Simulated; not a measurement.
# In4Sb4, r2SCAN: a self-consistent calculation at fixed positions

Program: an electronic-structure code (development build), plane waves with its own PAW datasets. The cell is strained, with displaced atoms. It was generated, and needn't be a real material.

## Input

Lengths are in Å, energies in eV and positions fractional. Keys for the starting density, mixing and convergence are left out.

```yaml
crystal:
  lattice:
    - [5.744884, 3.086619, -0.003974]
    - [0.180943, 5.824989, -0.18689]
    - [0.097656, -0.196302, 5.924878]
  atoms:
    - { symbol: In, position: [0.961473, 0.06653, 0.002885] }
    - { symbol: In, position: [0.962169, 0.994306, 0.510316] }
    - { symbol: In, position: [0.998632, 0.490662, 0.02035] }
    - { symbol: In, position: [0.99802, 0.499003, 0.535221] }
    - { symbol: Sb, position: [0.51148, 0.246705, 0.145077] }
    - { symbol: Sb, position: [0.515072, 0.273497, 0.611755] }
    - { symbol: Sb, position: [0.467683, 0.759714, 0.083623] }
    - { symbol: Sb, position: [0.449566, 0.791797, 0.591146] }
kpoints:
  mp_grid: { grid: [3, 4, 3], shift: [0.5, 0.0, 0.0] }
magnetization:
  spin_polarized: false
scf:
  occupations: { method: fermi_dirac, width: 0.1417 }
  lower_state_search: "off"
hamiltonian:
  pseudopotentials: { kind: paw }
  xc: r2scan
basis:
  ecutwfc: 500
```

## Result

- Free energy: -48441.5775 eV per cell, -6055.1972 eV per atom (its zero depends on the PAW datasets)
- Energy extrapolated to zero smearing: -48441.4842 eV per cell
- Valence electrons: 112
- k-points at the start of the run: 19
- Spin: not polarised

Electrons near each atom are the smooth valence density's integral over a sphere (radii in Å: In 1.40, Sb 1.40). The spheres may overlap, only waves up to 11 Å⁻¹ are summed, and the values aren't ionic charges.

| Atom | Electrons |
|---|---|
| In 1 | 11.65 |
| In 2 | 11.67 |
| In 3 | 11.55 |
| In 4 | 11.51 |
| Sb 5 | 13.24 |
| Sb 6 | 13.29 |
| Sb 7 | 13.17 |
| Sb 8 | 13.18 |

Long-wave Fourier components of the smooth valence density, as its integral over the cell times exp(-iG·r), in electrons:

| h k l | d, Å | Re | Im |
|---|---|---|---|
| 0 0 1 | 5.913 | -1.41 | 0.19 |
| 1 0 0 | 5.644 | -6.48 | 1.02 |
| 1 1 0 | 5.302 | 5.44 | -0.16 |
| 0 1 0 | 5.035 | 1.46 | -4.79 |
| 1 0 1 | 4.157 | 1.85 | 3.31 |
| 1 1 -1 | 4.037 | -2.74 | -6.55 |
| 1 0 -1 | 4.012 | 0.67 | -1.97 |
| 0 1 -1 | 3.981 | 0.67 | -2.07 |
| 1 1 1 | 3.863 | 1.24 | -5.73 |
| 0 1 1 | 3.701 | -3.22 | -2.79 |
| 2 1 0 | 3.253 | -11.9 | 2.99 |
| 1 -1 0 | 3.070 | -9.45 | 4.87 |
| 0 0 2 | 2.956 | 36.0 | -39.1 |
| 1 2 0 | 2.903 | 61.3 | -5.43 |

This state isn't known to be the ground state.
